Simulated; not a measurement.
# Fe4Br8Co, PBE: a self-consistent calculation at fixed positions

Program: an electronic-structure code (development build), plane waves with its own PAW datasets. The cell is a crystal's, with a point defect. It was generated, and needn't be a real material.

## Input

Lengths are in Å, energies in eV and positions fractional. Keys for the starting density, mixing and convergence are left out.

```yaml
crystal:
  lattice:
    - [5.714318, 3.118609, -0.142244]
    - [-3.921989, 6.431976, -0.015826]
    - [-0.110805, -0.079047, 6.330837]
  atoms:
    - { symbol: Fe, position: [0.013227, 0.033496, 0.026628] }
    - { symbol: Fe, position: [0.020368, 0.490027, 0.01075] }
    - { symbol: Fe, position: [0.513569, 0.266463, 0.011919] }
    - { symbol: Fe, position: [0.445023, 0.740502, 0.978933] }
    - { symbol: Br, position: [0.174651, 0.267756, 0.30164] }
    - { symbol: Br, position: [0.141435, 0.790501, 0.270596] }
    - { symbol: Br, position: [0.628994, 0.989716, 0.225569] }
    - { symbol: Br, position: [0.660333, 0.500693, 0.256861] }
    - { symbol: Br, position: [0.36825, 0.021519, 0.795994] }
    - { symbol: Br, position: [0.403246, 0.501586, 0.668067] }
    - { symbol: Br, position: [0.833348, 0.249568, 0.771485] }
    - { symbol: Br, position: [0.782342, 0.735834, 0.745846] }
    - { symbol: Co, position: [0.964427, 0.996232, 0.549822] }
kpoints:
  mp_grid: { grid: [3, 3, 3], shift: [0.5, 0.0, 0.0] }
magnetization:
  spin_polarized: false
scf:
  occupations: { method: fermi_dirac }
  lower_state_search: "off"
hamiltonian:
  pseudopotentials: { kind: paw }
  xc: pbe
basis:
  ecutwfc: 420
```

## Result

- Free energy: -45307.6499 eV per cell, -3485.2038 eV per atom (its zero depends on the PAW datasets)
- Energy extrapolated to zero smearing: -45307.1220 eV per cell
- Valence electrons: 137
- k-points at the start of the run: 14
- Spin: not polarised

Electrons near each atom are the smooth valence density's integral over a sphere (radii in Å: Fe 1.40, Br 1.40, Co 1.39). The spheres may overlap, only waves up to 11 Å⁻¹ are summed, and the values aren't ionic charges.

| Atom | Electrons |
|---|---|
| Fe 1 | 15.15 |
| Fe 2 | 14.98 |
| Fe 3 | 15.30 |
| Fe 4 | 15.17 |
| Br 5 | 6.00 |
| Br 6 | 6.04 |
| Br 7 | 6.02 |
| Br 8 | 6.02 |
| Br 9 | 6.10 |
| Br 10 | 6.00 |
| Br 11 | 6.09 |
| Br 12 | 6.02 |
| Co 13 | 16.07 |

Long-wave Fourier components of the smooth valence density, as its integral over the cell times exp(-iG·r), in electrons:

| h k l | d, Å | Re | Im |
|---|---|---|---|
| 0 1 0 | 7.525 | 13.5 | -4.11 |
| 1 0 0 | 6.498 | 10.7 | -0.76 |
| 0 0 1 | 6.326 | 40.6 | 1.61 |
| 1 -1 0 | 5.039 | 13.7 | 5.01 |
| 0 1 -1 | 4.856 | -9.36 | -6.65 |
| 0 1 1 | 4.829 | -14.5 | -1.56 |
| 1 1 0 | 4.805 | 20.4 | -1.33 |
| 1 0 -1 | 4.635 | -9.38 | -4.50 |
| 1 0 1 | 4.438 | -16.7 | -8.14 |
| 1 -1 -1 | 4.000 | -16.5 | -3.96 |
| 1 1 -1 | 3.894 | -10.3 | -10.2 |
| 1 -1 1 | 3.886 | -24.8 | 2.47 |
| 0 2 0 | 3.762 | 13.5 | -0.40 |
| 1 1 1 | 3.762 | -5.44 | -2.89 |

This state isn't known to be the ground state.
